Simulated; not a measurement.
# GeCu2S4Cd, PBE: a self-consistent calculation at fixed positions

Program: an electronic-structure code (development build), plane waves with its own PAW datasets. The cell is a known structure type with other elements put in, then strained and with its atoms displaced. It was generated, and needn't be a real material.

## Input

Lengths are in Å, energies in eV and positions fractional. Keys for the starting density, mixing and convergence are left out.

```yaml
crystal:
  lattice:
    - [0.017395, 5.556953, 0.072919]
    - [5.614244, 0.017395, 0.004635]
    - [2.811363, 2.717066, -5.277177]
  atoms:
    - { symbol: Ge, position: [0.493517, 0.501332, 0.991635] }
    - { symbol: Cu, position: [0.261664, 0.771149, 0.497889] }
    - { symbol: Cu, position: [0.741942, 0.251893, 0.49217] }
    - { symbol: S, position: [0.406766, 0.409178, 0.735842] }
    - { symbol: S, position: [0.599841, 0.158018, 0.25554] }
    - { symbol: S, position: [0.874035, 0.842271, 0.73531] }
    - { symbol: S, position: [0.149309, 0.627495, 0.236056] }
    - { symbol: Cd, position: [0.019122, 0.015729, 0.98702] }
kpoints:
  mp_grid: { grid: [4, 4, 4], shift: [0.0, 0.5, 0.0] }
magnetization:
  spin_polarized: false
scf:
  occupations: { method: methfessel_paxton, width: 0.0132 }
  lower_state_search: "off"
hamiltonian:
  pseudopotentials: { kind: paw }
  xc: pbe
basis:
  ecutwfc: 420
```

## Result

- Free energy: -29410.9943 eV per cell, -3676.3743 eV per atom (its zero depends on the PAW datasets)
- Energy extrapolated to zero smearing: -29410.9943 eV per cell
- Valence electrons: 96
- k-points at the start of the run: 32
- Spin: not polarised

Electrons near each atom are the smooth valence density's integral over a sphere (radii in Å: Ge 1.40, Cu 1.40, S 1.32, Cd 1.40). The spheres may overlap, only waves up to 11 Å⁻¹ are summed, and the values aren't ionic charges.

| Atom | Electrons |
|---|---|
| Ge 1 | 13.27 |
| Cu 2 | 18.64 |
| Cu 3 | 18.53 |
| S 4 | 5.49 |
| S 5 | 5.45 |
| S 6 | 5.40 |
| S 7 | 5.41 |
| Cd 8 | 18.77 |

Long-wave Fourier components of the smooth valence density, as the integral over the cell of the density times exp(-iG·r), in electrons:

| h k l | d, Å | Re | Im |
|---|---|---|---|
| 0 0 1 | 5.315 | -5.87 | 0.94 |
| 1 0 0 | 4.978 | 1.37 | -2.74 |
| 0 1 0 | 4.967 | 5.13 | -0.90 |
| 0 1 1 | 4.961 | 0.35 | -1.04 |
| 1 0 1 | 4.871 | 6.58 | -1.75 |
| 1 1 1 | 3.961 | -5.34 | -0.08 |
| 1 -1 0 | 3.937 | -5.62 | -3.29 |
| 1 1 0 | 3.207 | 54.4 | 6.13 |
| 1 -1 -1 | 3.190 | 53.1 | -11.8 |
| 1 1 2 | 3.146 | 53.0 | -11.1 |
| 1 -1 1 | 3.137 | 52.3 | 15.7 |
| 1 0 -1 | 3.023 | 6.21 | -3.19 |
| 0 1 -1 | 2.998 | 3.45 | -1.15 |
| 0 1 2 | 2.994 | 8.56 | 0.03 |

This state isn't known to be the ground state.
